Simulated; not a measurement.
# Ag2S4Al2, a composed functional: a self-consistent calculation at fixed positions

Program: an electronic-structure code (development build), plane waves with its own PAW datasets. The cell is a known structure type with other elements put in, at an estimated volume. It was generated, and needn't be a real material.

## Input

Lengths are in Å, energies in eV and positions fractional. Keys for the starting density, mixing and convergence are left out.

```yaml
crystal:
  lattice:
    - [0.0, 5.755735, 0.0]
    - [5.755735, 0.0, 0.0]
    - [2.877868, 2.877868, -5.194271]
  atoms:
    - { symbol: Ag, position: [0.0, 0.0, 0.0] }
    - { symbol: Ag, position: [0.75, 0.25, 0.5] }
    - { symbol: S, position: [0.375, 0.395, 0.75] }
    - { symbol: S, position: [0.605, 0.125, 0.25] }
    - { symbol: S, position: [0.875, 0.855, 0.75] }
    - { symbol: S, position: [0.145, 0.625, 0.25] }
    - { symbol: Al, position: [0.5, 0.5, 0.0] }
    - { symbol: Al, position: [0.25, 0.75, 0.5] }
kpoints:
  mp_grid: { grid: [4, 4, 4], shift: [0.0, 0.0, 0.5] }
magnetization:
  spin_polarized: false
scf:
  occupations: { method: cold, width: 0.2947 }
  lower_state_search: "off"
hamiltonian:
  pseudopotentials: { kind: paw }
  xc: { exchange: r2scan, correlation: pbe }
basis:
  ecutwfc: 500
```

## Result

- Free energy: -19918.7448 eV per cell, -2489.8431 eV per atom (its zero depends on the PAW datasets)
- Energy extrapolated to zero smearing: -19918.7448 eV per cell
- Valence electrons: 68
- k-points at the start of the run: 11
- Spin: not polarised

Electrons near each atom are the smooth valence density's integral over a sphere (radii in Å: Ag 1.40, S 1.32, Al 1.40). The spheres may overlap, only waves up to 11 Å⁻¹ are summed, and the values aren't ionic charges.

| Atom | Electrons |
|---|---|
| Ag 1 | 18.15 |
| Ag 2 | 18.15 |
| S 3 | 5.51 |
| S 4 | 5.51 |
| S 5 | 5.51 |
| S 6 | 5.51 |
| Al 7 | 2.14 |
| Al 8 | 2.14 |

Long-wave Fourier components of the smooth valence density, as its integral over the cell times exp(-iG·r), in electrons:

| h k l | d, Å | Re | Im |
|---|---|---|---|
| 0 1 0 | 5.035 | 13.9 | -13.9 |
| 0 1 1 | 5.035 | 13.9 | 13.9 |
| 1 0 0 | 5.035 | 13.9 | 13.9 |
| 1 0 1 | 5.035 | 13.9 | -13.9 |
| 1 1 0 | 3.204 | 27.5 | 11.7 |
| 1 -1 1 | 3.204 | 27.5 | 11.7 |
| 1 -1 -1 | 3.204 | 27.5 | -11.7 |
| 1 1 2 | 3.204 | 27.5 | -11.7 |
| 0 1 2 | 2.967 | 12.7 | -12.7 |
| 0 1 -1 | 2.967 | 12.7 | 12.7 |
| 1 0 2 | 2.967 | 12.7 | 12.7 |
| 1 0 -1 | 2.967 | 12.7 | -12.7 |
| 0 2 1 | 2.878 | 15.6 | 0.00 |
| 2 0 1 | 2.878 | 15.6 | 0.00 |

This state isn't known to be the ground state.
